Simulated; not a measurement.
# Cr2F6, r2SCAN +U: a self-consistent calculation at fixed positions

Program: an electronic-structure code (development build), plane waves with its own PAW datasets. The cell matches entry 2102655 of the Crystallography Open Database, at 1.018 times its volume per atom.

## Input

Lengths are in Å, energies in eV and positions fractional. Keys for the starting density, mixing and convergence are left out.

```yaml
crystal:
  lattice:
    - [2.40718261, 1.38978834, 4.43848058]
    - [-2.40718261, 1.38978834, 4.43848058]
    - [0.0, -2.77957667, 4.43848058]
  atoms:
    - { symbol: Cr, position: [0.0, 0.0, 0.0] }
    - { symbol: Cr, position: [0.5, 0.5, 0.5] }
    - { symbol: F, position: [0.8919, 0.6081, 0.25] }
    - { symbol: F, position: [0.25, 0.8919, 0.6081] }
    - { symbol: F, position: [0.6081, 0.25, 0.8919] }
    - { symbol: F, position: [0.1081, 0.3919, 0.75] }
    - { symbol: F, position: [0.75, 0.1081, 0.3919] }
    - { symbol: F, position: [0.3919, 0.75, 0.1081] }
kpoints:
  mp_grid: { grid: [5, 5, 5], shift: [0.5, 0.5, 0.5] }
magnetization:
  spin_polarized: true
scf:
  occupations: { method: fermi_dirac }
hamiltonian:
  pseudopotentials: { kind: paw }
  xc: r2scan
  hubbard:
    projectors: all-electron-ortho-atomic
    sites: [{ species: Cr, l: d, u: 3.12, j: 0.47 }]
basis:
  ecutwfc: 500
```

## Result

- Free energy: -11629.1308 eV per cell, -1453.6414 eV per atom (its zero depends on the PAW datasets)
- Energy extrapolated to zero smearing: -11629.1308 eV per cell
- Valence electrons: 70
- k-points at the start of the run: 63 (the crystal's symmetry wasn't imposed)
- Spin: collinear
- Total spin moment of the cell: about 0.0 μB

Electrons near each atom are the smooth valence density's integral over a sphere (radii in Å: Cr 1.40, F 0.96). The spheres may overlap, only waves up to 11 Å⁻¹ are summed, and the values aren't ionic charges. The spin moments are the program's own, from other spheres that don't overlap.

| Atom | Electrons | Spin moment, μB |
|---|---|---|
| Cr 1 | 14.20 | -2.38 |
| Cr 2 | 14.20 | 2.38 |
| F 3 | 6.80 | 0.00 |
| F 4 | 6.80 | 0.00 |
| F 5 | 6.80 | 0.00 |
| F 6 | 6.80 | 0.00 |
| F 7 | 6.80 | 0.00 |
| F 8 | 6.80 | 0.00 |

Long-wave Fourier components of the smooth valence density, as its integral over the cell times exp(-iG·r), in electrons:

| h k l | d, Å | Re | Im |
|---|---|---|---|
| 1 1 0 | 3.534 | 22.9 | 0.00 |
| 0 1 1 | 3.534 | 22.9 | 0.00 |
| 1 0 1 | 3.534 | 22.9 | 0.00 |
| 1 1 2 | 2.601 | 14.0 | 0.00 |
| 1 2 1 | 2.601 | 14.0 | 0.00 |
| 2 1 1 | 2.601 | 14.0 | 0.00 |
| 0 1 -1 | 2.407 | 1.76 | 0.00 |
| 1 0 -1 | 2.407 | 1.76 | 0.00 |
| 1 -1 0 | 2.407 | 1.76 | 0.00 |
| 2 2 2 | 2.219 | -12.0 | 0.00 |
| 1 2 0 | 2.116 | 21.5 | 0.00 |
| 2 1 0 | 2.116 | -21.5 | 0.00 |
| 0 1 2 | 2.116 | 21.5 | 0.00 |
| 1 0 2 | 2.116 | -21.5 | 0.00 |

This state isn't known to be the ground state.
